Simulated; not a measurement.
# Na4O8V4, a composed functional +U: a self-consistent calculation at fixed positions

Program: an electronic-structure code (development build), plane waves with its own PAW datasets. The cell is a known structure type with other elements put in, at an estimated volume. It was generated, and needn't be a real material. It carries a charge of -2 e.

## Input

Lengths are in Å, energies in eV and positions fractional. Keys for the starting density, mixing and convergence are left out.

```yaml
crystal:
  lattice:
    - [5.325971, 0.0, 0.0]
    - [0.0, 6.980528, 0.0]
    - [0.0, 0.0, 5.132229]
  atoms:
    - { symbol: Na, position: [0.5659, 0.8769, 0.0111], spin: 0.0 }
    - { symbol: Na, position: [0.4341, 0.1231, 0.5111], spin: 0.0 }
    - { symbol: Na, position: [0.9341, 0.3769, 0.5111], spin: 0.0 }
    - { symbol: Na, position: [0.0659, 0.6231, 0.0111], spin: 0.0 }
    - { symbol: O, position: [0.3847, 0.1649, 0.08], spin: 0.0 }
    - { symbol: O, position: [0.6153, 0.8351, 0.58], spin: 0.0 }
    - { symbol: O, position: [0.1153, 0.6649, 0.58], spin: 0.0 }
    - { symbol: O, position: [0.8847, 0.3351, 0.08], spin: 0.0 }
    - { symbol: O, position: [0.9636, 0.9136, 0.1584], spin: 0.0 }
    - { symbol: O, position: [0.0364, 0.0864, 0.6584], spin: 0.0 }
    - { symbol: O, position: [0.5364, 0.4136, 0.6584], spin: 0.0 }
    - { symbol: O, position: [0.4636, 0.5864, 0.1584], spin: 0.0 }
    - { symbol: V, position: [0.0633, 0.126, 0.0], spin: 2.0 }
    - { symbol: V, position: [0.9367, 0.874, 0.5], spin: 2.0 }
    - { symbol: V, position: [0.4367, 0.626, 0.5], spin: 2.0 }
    - { symbol: V, position: [0.5633, 0.374, 0.0], spin: 2.0 }
kpoints:
  mp_grid: { grid: [4, 3, 4], shift: [0.5, 0.5, 0.5] }
magnetization:
  spin_polarized: true
scf:
  occupations: { method: gaussian, width: 0.0326 }
hamiltonian:
  pseudopotentials: { kind: paw }
  xc: { exchange: { slater: 0.44, pbe: 0.56 }, correlation: lyp }
  hubbard:
    projectors: all-electron-ortho-atomic
    sites:
      - { species: V, l: d, u_eff: 6.99 }
      - { species: O, l: p, u_eff: 3.02 }
total_charge: -2
basis:
  ecutwfc: 420
```

## Result

- Free energy: -21847.4255 eV per cell, -1365.4641 eV per atom (its zero depends on the PAW datasets)
- Energy extrapolated to zero smearing: -21847.4247 eV per cell
- Valence electrons: 138
- k-points at the start of the run: 24 (the crystal's symmetry wasn't imposed)
- Spin: collinear
- Total spin moment of the cell: about 9.7 μB

Electrons near each atom are the smooth valence density's integral over a sphere (radii in Å: Na 1.40, O 0.95, V 1.40). The spheres may overlap, only waves up to 11 Å⁻¹ are summed, and the values aren't ionic charges. The spin moments are the program's own, from other spheres that don't overlap.

| Atom | Electrons | Spin moment, μB |
|---|---|---|
| Na 1 | 8.67 | 0.01 |
| Na 2 | 8.66 | 0.01 |
| Na 3 | 8.66 | 0.01 |
| Na 4 | 8.66 | 0.01 |
| O 5 | 5.96 | 0.02 |
| O 6 | 5.96 | 0.01 |
| O 7 | 5.96 | 0.01 |
| O 8 | 5.96 | 0.01 |
| O 9 | 5.97 | 0.02 |
| O 10 | 5.97 | 0.00 |
| O 11 | 5.97 | 0.02 |
| O 12 | 5.97 | 0.00 |
| V 13 | 14.22 | 1.51 |
| V 14 | 14.29 | 1.66 |
| V 15 | 14.23 | 1.52 |
| V 16 | 14.35 | 1.76 |

Long-wave Fourier components of the smooth valence density, as the integral over the cell of the density times exp(-iG·r), in electrons:

| h k l | d, Å | Re | Im |
|---|---|---|---|
| 0 1 0 | 6.981 | -0.04 | -0.04 |
| 1 0 0 | 5.326 | -0.07 | 0.07 |
| 0 0 1 | 5.132 | 0.07 | 0.00 |
| 1 1 0 | 4.234 | 16.1 | 0.09 |
| 1 -1 0 | 4.234 | 16.0 | -0.16 |
| 0 1 1 | 4.135 | 1.88 | -17.7 |
| 0 1 -1 | 4.135 | -2.02 | -17.6 |
| 1 0 1 | 3.696 | -0.18 | 0.01 |
| 1 0 -1 | 3.696 | -0.11 | 0.07 |
| 0 2 0 | 3.490 | -0.13 | 0.14 |
| 1 1 1 | 3.266 | 0.65 | -5.25 |
| 1 1 -1 | 3.266 | -0.49 | -5.35 |
| 1 -1 1 | 3.266 | 0.56 | -5.40 |
| 1 -1 -1 | 3.266 | -0.66 | -5.32 |

This state isn't known to be the ground state.
